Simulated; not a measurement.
# As18, r2SCAN: a self-consistent calculation at fixed positions

Program: an electronic-structure code (development build), plane waves with its own PAW datasets. The cell is a slab in vacuum. It was generated, and needn't be a real material.

## Input

Lengths are in Å, energies in eV and positions fractional. Keys for the starting density, mixing and convergence are left out.

```yaml
crystal:
  lattice:
    - [5.175478, 0.0, 0.0]
    - [-0.052034, -4.757615, 0.0]
    - [0.0, 0.0, 28.7409045]
  atoms:
    - { symbol: As, position: [0.109523, 0.292108, 0.31443199] }
    - { symbol: As, position: [0.586562, 0.307053, 0.36247332] }
    - { symbol: As, position: [0.078053, 0.34894, 0.42368411] }
    - { symbol: As, position: [0.567262, 0.221852, 0.46373467] }
    - { symbol: As, position: [0.042678, 0.350717, 0.51235013] }
    - { symbol: As, position: [0.494379, 0.218919, 0.55525236] }
    - { symbol: As, position: [0.051711, 0.28172, 0.61471332] }
    - { symbol: As, position: [0.531336, 0.303746, 0.66852043] }
    - { symbol: As, position: [0.97772, 0.307532, 0.6999345] }
    - { symbol: As, position: [0.403914, 0.756308, 0.29574574] }
    - { symbol: As, position: [0.930654, 0.786292, 0.35891272] }
    - { symbol: As, position: [0.458522, 0.708549, 0.40176165] }
    - { symbol: As, position: [0.837444, 0.762344, 0.45387299] }
    - { symbol: As, position: [0.366657, 0.712969, 0.51256487] }
    - { symbol: As, position: [0.877303, 0.729207, 0.56516811] }
    - { symbol: As, position: [0.418066, 0.799052, 0.60564127] }
    - { symbol: As, position: [0.756718, 0.825594, 0.65135025] }
    - { symbol: As, position: [0.351722, 0.726246, 0.70425426] }
kpoints:
  mp_grid: { grid: [4, 4, 1], shift: [0.0, 0.5, 0.0] }
magnetization:
  spin_polarized: false
scf:
  occupations: { method: fermi_dirac }
  lower_state_search: "off"
hamiltonian:
  pseudopotentials: { kind: paw }
  xc: r2scan
efield:
  axis: 3
  dipole_correction: true
basis:
  ecutwfc: 500
```

## Result

- Free energy: -87548.1908 eV per cell, -4863.7884 eV per atom (its zero depends on the PAW datasets)
- Energy extrapolated to zero smearing: -87548.0519 eV per cell
- Valence electrons: 270
- k-points at the start of the run: 8
- Spin: not polarised

Electrons near each atom are the smooth valence density's integral over a sphere (radii in Å: As 1.40). The spheres may overlap, only waves up to 11 Å⁻¹ are summed, and the values aren't ionic charges.

| Atom | Electrons |
|---|---|
| As 1 | 13.73 |
| As 2 | 13.99 |
| As 3 | 14.04 |
| As 4 | 13.99 |
| As 5 | 14.22 |
| As 6 | 14.06 |
| As 7 | 13.98 |
| As 8 | 14.16 |
| As 9 | 13.97 |
| As 10 | 13.66 |
| As 11 | 13.82 |
| As 12 | 14.20 |
| As 13 | 14.13 |
| As 14 | 14.09 |
| As 15 | 14.04 |
| As 16 | 14.34 |
| As 17 | 14.34 |
| As 18 | 13.93 |

Long-wave Fourier components of the smooth valence density, as its integral over the cell times exp(-iG·r), in electrons:

| h k l | d, Å | Re | Im |
|---|---|---|---|
| 0 0 1 | 28.741 | -189 | 11.9 |
| 0 0 2 | 14.370 | 30.1 | -8.68 |
| 0 0 3 | 9.580 | 55.2 | -4.40 |
| 0 0 4 | 7.185 | -27.3 | 9.69 |
| 0 0 5 | 5.748 | -25.9 | -1.73 |
| 1 0 0 | 5.175 | -11.9 | -4.62 |
| 1 0 1 | 5.093 | 1.67 | -5.11 |
| 1 0 -1 | 5.093 | 13.3 | -1.08 |
| 1 0 2 | 4.869 | 1.98 | 15.9 |
| 1 0 -2 | 4.869 | -0.93 | 6.79 |
| 0 0 6 | 4.790 | 24.2 | -7.26 |
| 0 1 0 | 4.758 | -24.5 | 4.88 |
| 0 1 1 | 4.694 | 21.8 | 0.91 |
| 0 1 -1 | 4.694 | 12.3 | -5.57 |

This state isn't known to be the ground state.
